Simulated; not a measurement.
# TeTb, PBE: a self-consistent calculation at fixed positions

Program: an electronic-structure code (development build), plane waves with its own PAW datasets. The cell is a known structure type with other elements put in, then strained and with its atoms displaced. It was generated, and needn't be a real material.

## Input

Lengths are in Å, energies in eV and positions fractional. Keys for the starting density, mixing and convergence are left out.

```yaml
crystal:
  lattice:
    - [3.620728, -0.042078, 0.023495]
    - [-0.042078, 3.845561, -0.001403]
    - [0.023495, -0.001403, 3.798175]
  atoms:
    - { symbol: Te, position: [0.5527, 0.499955, 0.492246] }
    - { symbol: Tb, position: [0.023992, 0.982554, 0.968518] }
kpoints:
  mp_grid: { grid: [5, 5, 5], shift: [0.0, 0.5, 0.5] }
magnetization:
  spin_polarized: false
scf:
  occupations: { method: fermi_dirac }
  lower_state_search: "off"
hamiltonian:
  pseudopotentials: { kind: paw }
  xc: pbe
basis:
  ecutwfc: 420
```

## Result

- Free energy: -16921.2566 eV per cell, -8460.6283 eV per atom (its zero depends on the PAW datasets)
- Energy extrapolated to zero smearing: -16920.8406 eV per cell
- Valence electrons: 35
- k-points at the start of the run: 63
- Spin: not polarised

Electrons near each atom are the smooth valence density's integral over a sphere (radii in Å: Te 1.40, Tb 1.40). The spheres may overlap, only waves up to 11 Å⁻¹ are summed, and the values aren't ionic charges.

| Atom | Electrons |
|---|---|
| Te 1 | 14.27 |
| Tb 2 | 16.92 |

Long-wave Fourier components of the smooth valence density, as its integral over the cell times exp(-iG·r), in electrons:

| h k l | d, Å | Re | Im |
|---|---|---|---|
| 0 1 0 | 3.845 | 2.24 | 1.51 |
| 0 0 1 | 3.798 | 2.07 | 2.14 |
| 1 0 0 | 3.620 | 2.75 | 1.59 |
| 0 1 -1 | 2.703 | 19.2 | -1.36 |
| 0 1 1 | 2.701 | 18.7 | 3.67 |
| 1 -1 0 | 2.666 | 18.2 | -5.47 |
| 1 0 1 | 2.637 | 18.5 | -1.82 |
| 1 1 0 | 2.606 | 18.1 | -3.09 |
| 1 0 -1 | 2.604 | 17.4 | -6.59 |
| 1 -1 1 | 2.192 | 2.31 | 1.31 |
| 1 -1 -1 | 2.172 | 1.64 | -1.37 |
| 1 1 1 | 2.158 | 2.21 | 3.15 |
| 1 1 -1 | 2.140 | 2.26 | 0.38 |
| 0 2 0 | 1.922 | 12.8 | 1.60 |

This state isn't known to be the ground state.
